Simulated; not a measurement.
# Ga4Cl8H4, r2SCAN: a self-consistent calculation at fixed positions

Program: an electronic-structure code (development build), plane waves with its own PAW datasets. The cell is a known structure type with other elements put in, at an estimated volume, with no exact symmetry. It was generated, and needn't be a real material.

## Input

Lengths are in Å, energies in eV and positions fractional. Keys for the starting density, mixing and convergence are left out.

```yaml
crystal:
  lattice:
    - [6.4028845, 0.12266743, 0.04926019]
    - [3.08345196, -6.28987388, -0.00308481]
    - [0.54853691, -0.03388352, -9.90901828]
  atoms:
    - { symbol: Ga, position: [0.355819, 0.712176, 0.447923] }
    - { symbol: Ga, position: [0.921243, 0.735361, 0.063695] }
    - { symbol: Ga, position: [0.682522, 0.235906, 0.596476] }
    - { symbol: Ga, position: [0.086398, 0.252334, 0.926358] }
    - { symbol: Cl, position: [0.969196, 0.790468, 0.410055] }
    - { symbol: Cl, position: [0.239114, 0.780364, 0.081895] }
    - { symbol: Cl, position: [0.034266, 0.211984, 0.567493] }
    - { symbol: Cl, position: [0.763384, 0.222951, 0.910719] }
    - { symbol: Cl, position: [0.437965, 0.629746, 0.642615] }
    - { symbol: Cl, position: [0.911784, 0.633544, 0.854085] }
    - { symbol: Cl, position: [0.581807, 0.351849, 0.37118] }
    - { symbol: Cl, position: [0.051359, 0.359767, 0.152715] }
    - { symbol: H, position: [0.404578, 0.896161, 0.371805] }
    - { symbol: H, position: [0.695999, 0.894687, 0.114551] }
    - { symbol: H, position: [0.605521, 0.111116, 0.626016] }
    - { symbol: H, position: [0.286806, 0.113812, 0.861941] }
kpoints:
  mp_grid: { grid: [3, 3, 2], shift: [0.5, 0.0, 0.5] }
magnetization:
  spin_polarized: false
scf:
  occupations: { method: fermi_dirac }
  lower_state_search: "off"
hamiltonian:
  pseudopotentials: { kind: paw }
  xc: r2scan
basis:
  ecutwfc: 500
```

## Result

- Free energy: -23904.3374 eV per cell, -1494.0211 eV per atom (its zero depends on the PAW datasets)
- Energy extrapolated to zero smearing: -23904.3374 eV per cell
- Valence electrons: 112
- k-points at the start of the run: 9
- Spin: not polarised

Electrons near each atom are the smooth valence density's integral over a sphere (radii in Å: Ga 1.40, Cl 1.28, H 0.66). The spheres may overlap, only waves up to 11 Å⁻¹ are summed, and the values aren't ionic charges.

| Atom | Electrons |
|---|---|
| Ga 1 | 12.34 |
| Ga 2 | 12.27 |
| Ga 3 | 12.42 |
| Ga 4 | 12.29 |
| Cl 5 | 6.20 |
| Cl 6 | 6.23 |
| Cl 7 | 6.23 |
| Cl 8 | 6.26 |
| Cl 9 | 6.36 |
| Cl 10 | 6.25 |
| Cl 11 | 6.23 |
| Cl 12 | 6.19 |
| H 13 | 0.63 |
| H 14 | 0.70 |
| H 15 | 0.94 |
| H 16 | 0.76 |

Long-wave Fourier components of the smooth valence density, as its integral over the cell times exp(-iG·r), in electrons:

| h k l | d, Å | Re | Im |
|---|---|---|---|
| 0 0 1 | 9.913 | -0.60 | 3.35 |
| 0 1 0 | 6.348 | -10.4 | -0.95 |
| 1 0 0 | 5.799 | 18.6 | 2.70 |
| 1 1 0 | 5.624 | 18.1 | -1.02 |
| 0 1 1 | 5.366 | 18.5 | 1.18 |
| 0 1 -1 | 5.325 | -18.0 | -0.63 |
| 1 0 1 | 5.094 | 23.3 | -1.58 |
| 1 1 1 | 4.991 | -24.9 | 1.25 |
| 0 0 2 | 4.956 | 33.1 | -1.23 |
| 1 0 -1 | 4.921 | 39.3 | 1.47 |
| 1 1 -1 | 4.798 | -38.6 | -2.63 |
| 0 1 2 | 3.923 | 2.94 | 3.02 |
| 0 1 -2 | 3.890 | 1.44 | 5.90 |
| 1 0 2 | 3.843 | 15.0 | -1.75 |

This state isn't known to be the ground state.
